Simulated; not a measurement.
# Ca4Li2, a composed functional: a self-consistent calculation at fixed positions

Program: an electronic-structure code (development build), plane waves with its own PAW datasets. The cell is a known structure type with other elements put in, at an estimated volume, with no exact symmetry. It was generated, and needn't be a real material.

## Input

Lengths are in Å, energies in eV and positions fractional. Keys for the starting density, mixing and convergence are left out.

```yaml
crystal:
  lattice:
    - [-0.0492492, 4.51420001, 0.01441051]
    - [4.47591034, -0.0492492, 0.03946072]
    - [2.14702196, 2.20826037, -7.59816194]
  atoms:
    - { symbol: Ca, position: [0.506901, 0.995869, 0.987824] }
    - { symbol: Ca, position: [0.002145, 0.523262, 0.019298] }
    - { symbol: Ca, position: [0.342249, 0.288704, 0.367126] }
    - { symbol: Ca, position: [0.624073, 0.552575, 0.689114] }
    - { symbol: Li, position: [0.161719, 0.163436, 0.733619] }
    - { symbol: Li, position: [0.864191, 0.809882, 0.265992] }
kpoints:
  mp_grid: { grid: [4, 4, 3], shift: [0.5, 0.5, 0.5] }
magnetization:
  spin_polarized: false
scf:
  occupations: { method: gaussian, width: 0.0688 }
  lower_state_search: "off"
hamiltonian:
  pseudopotentials: { kind: paw }
  xc: { exchange: rpbe, correlation: vwn5 }
basis:
  ecutwfc: 420
```

## Result

- Free energy: -7782.7853 eV per cell, -1297.1309 eV per atom (its zero depends on the PAW datasets)
- Energy extrapolated to zero smearing: -7782.7803 eV per cell
- Valence electrons: 46
- k-points at the start of the run: 24
- Spin: not polarised

Electrons near each atom are the smooth valence density's integral over a sphere (radii in Å: Ca 1.40, Li 1.40). The spheres may overlap, only waves up to 11 Å⁻¹ are summed, and the values aren't ionic charges.

| Atom | Electrons |
|---|---|
| Ca 1 | 8.64 |
| Ca 2 | 8.63 |
| Ca 3 | 8.43 |
| Ca 4 | 8.52 |
| Li 5 | 2.84 |
| Li 6 | 2.74 |

Long-wave Fourier components of the smooth valence density, as its integral over the cell times exp(-iG·r), in electrons:

| h k l | d, Å | Re | Im |
|---|---|---|---|
| 0 0 1 | 7.624 | 7.94 | 1.28 |
| 1 0 0 | 4.336 | -6.37 | -0.97 |
| 1 0 1 | 4.320 | -1.29 | -1.17 |
| 0 1 0 | 4.314 | -6.43 | -3.25 |
| 0 1 1 | 4.273 | 0.43 | 1.73 |
| 0 0 2 | 3.812 | 3.44 | 1.40 |
| 0 1 -1 | 3.388 | 5.66 | 6.99 |
| 1 0 -1 | 3.386 | 8.25 | 4.98 |
| 1 0 2 | 3.364 | 8.44 | -4.80 |
| 0 1 2 | 3.330 | 9.45 | 4.76 |
| 1 -1 0 | 3.213 | 2.79 | -5.41 |
| 1 1 1 | 3.143 | 1.81 | 5.54 |
| 1 -1 1 | 2.969 | -16.3 | 2.91 |
| 1 -1 -1 | 2.953 | -16.5 | 0.80 |

This state isn't known to be the ground state.
